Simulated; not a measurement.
# InKRb2F6, a composed functional: a self-consistent calculation at fixed positions

Program: an electronic-structure code (development build), plane waves with its own PAW datasets. The cell is strained, with displaced atoms. It was generated, and needn't be a real material.

## Input

Lengths are in Å, energies in eV and positions fractional. Keys for the starting density, mixing and convergence are left out.

```yaml
crystal:
  lattice:
    - [-0.010803, 4.558878, 4.606296]
    - [4.561457, -0.005815, 4.601309]
    - [4.56798, 4.560413, -0.012338]
  atoms:
    - { symbol: In, position: [0.016055, 0.029097, 0.966521] }
    - { symbol: K, position: [0.43917, 0.513412, 0.527982] }
    - { symbol: Rb, position: [0.240426, 0.289048, 0.23623] }
    - { symbol: Rb, position: [0.756325, 0.738313, 0.737673] }
    - { symbol: F, position: [0.224702, 0.258344, 0.800253] }
    - { symbol: F, position: [0.773673, 0.739307, 0.24171] }
    - { symbol: F, position: [0.786872, 0.248838, 0.279525] }
    - { symbol: F, position: [0.2456, 0.783372, 0.732487] }
    - { symbol: F, position: [0.261676, 0.802761, 0.179917] }
    - { symbol: F, position: [0.715861, 0.26395, 0.751009] }
kpoints:
  mp_grid: { grid: [4, 4, 4], shift: [0.0, 0.0, 0.5] }
magnetization:
  spin_polarized: false
scf:
  occupations: { method: fermi_dirac }
  lower_state_search: "off"
hamiltonian:
  pseudopotentials: { kind: paw }
  xc: { exchange: r2scan, correlation: pbe }
basis:
  ecutwfc: 500
```

## Result

- Free energy: -18577.8097 eV per cell, -1857.7810 eV per atom (its zero depends on the PAW datasets)
- Energy extrapolated to zero smearing: -18577.8097 eV per cell
- Valence electrons: 82
- k-points at the start of the run: 32
- Spin: not polarised

Electrons near each atom are the smooth valence density's integral over a sphere (radii in Å: In 1.40, K 1.40, Rb 1.40, F 0.96). The spheres may overlap, only waves up to 11 Å⁻¹ are summed, and the values aren't ionic charges.

| Atom | Electrons |
|---|---|
| In 1 | 11.20 |
| K 2 | 8.12 |
| Rb 3 | 7.45 |
| Rb 4 | 7.45 |
| F 5 | 6.77 |
| F 6 | 6.68 |
| F 7 | 6.69 |
| F 8 | 6.74 |
| F 9 | 6.74 |
| F 10 | 6.70 |

Long-wave Fourier components of the smooth valence density, as its integral over the cell times exp(-iG·r), in electrons:

| h k l | d, Å | Re | Im |
|---|---|---|---|
| 0 0 1 | 5.297 | 6.34 | 3.63 |
| 1 0 0 | 5.295 | 6.03 | -3.86 |
| 0 1 0 | 5.287 | 3.03 | -1.53 |
| 1 1 1 | 5.278 | 0.48 | -0.94 |
| 1 1 0 | 4.610 | 15.8 | -4.32 |
| 0 1 1 | 4.570 | 16.6 | -1.08 |
| 1 0 1 | 4.562 | 16.8 | -5.77 |
| 1 0 -1 | 3.252 | 9.65 | -2.53 |
| 0 1 -1 | 3.245 | 11.6 | -1.85 |
| 2 1 1 | 3.240 | 9.37 | -2.68 |
| 1 2 1 | 3.239 | 10.9 | 1.19 |
| 1 -1 0 | 3.230 | 10.6 | 0.74 |
| 1 1 2 | 3.227 | 11.6 | -1.43 |
| 1 1 -1 | 2.779 | 1.55 | -7.33 |

This state isn't known to be the ground state.
